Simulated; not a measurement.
# SnOYb3, PBE: a self-consistent calculation at fixed positions

Program: an electronic-structure code (development build), plane waves with its own PAW datasets. The cell matches entry 1535981 of the Crystallography Open Database, at 1.039 times its volume per atom.

## Input

Lengths are in Å, energies in eV and positions fractional. Keys for the starting density, mixing and convergence are left out.

```yaml
crystal:
  lattice:
    - [4.898696, 0.0, 0.0]
    - [0.0, 4.898696, 0.0]
    - [0.0, 0.0, 4.898696]
  atoms:
    - { symbol: Sn, position: [0.0, 0.0, 0.0] }
    - { symbol: O, position: [0.5, 0.5, 0.5] }
    - { symbol: Yb, position: [0.0, 0.5, 0.5] }
    - { symbol: Yb, position: [0.5, 0.0, 0.5] }
    - { symbol: Yb, position: [0.5, 0.5, 0.0] }
kpoints:
  mp_grid: { grid: [4, 4, 4], shift: [0.5, 0.5, 0.5] }
magnetization:
  spin_polarized: false
scf:
  occupations: { method: fermi_dirac }
  lower_state_search: "off"
hamiltonian:
  pseudopotentials: { kind: paw }
  xc: pbe
basis:
  ecutwfc: 420
```

## Result

- Free energy: -47981.9651 eV per cell, -9596.3930 eV per atom (its zero depends on the PAW datasets)
- Energy extrapolated to zero smearing: -47981.9014 eV per cell
- Valence electrons: 92
- k-points at the start of the run: 4
- Spin: not polarised

Electrons near each atom are the smooth valence density's integral over a sphere (radii in Å: Sn 1.40, O 0.95, Yb 1.40). The spheres may overlap, only waves up to 11 Å⁻¹ are summed, and the values aren't ionic charges.

| Atom | Electrons |
|---|---|
| Sn 1 | 12.27 |
| O 2 | 5.65 |
| Yb 3 | 22.08 |
| Yb 4 | 22.08 |
| Yb 5 | 22.08 |

Long-wave Fourier components of the smooth valence density, as its integral over the cell times exp(-iG·r), in electrons:

| h k l | d, Å | Re | Im |
|---|---|---|---|
| 0 0 1 | 4.899 | -14.4 | 0.00 |
| 0 1 0 | 4.899 | -14.4 | 0.00 |
| 1 0 0 | 4.899 | -14.4 | 0.00 |
| 0 1 1 | 3.464 | -3.74 | 0.00 |
| 0 1 -1 | 3.464 | -3.74 | 0.00 |
| 1 0 1 | 3.464 | -3.74 | 0.00 |
| 1 0 -1 | 3.464 | -3.74 | 0.00 |
| 1 1 0 | 3.464 | -3.74 | 0.00 |
| 1 -1 0 | 3.464 | -3.74 | 0.00 |
| 1 1 1 | 2.828 | 51.0 | 0.00 |
| 1 1 -1 | 2.828 | 51.0 | 0.00 |
| 1 -1 1 | 2.828 | 51.0 | 0.00 |
| 1 -1 -1 | 2.828 | 51.0 | 0.00 |
| 0 0 2 | 2.449 | 53.7 | 0.00 |

This state isn't known to be the ground state.
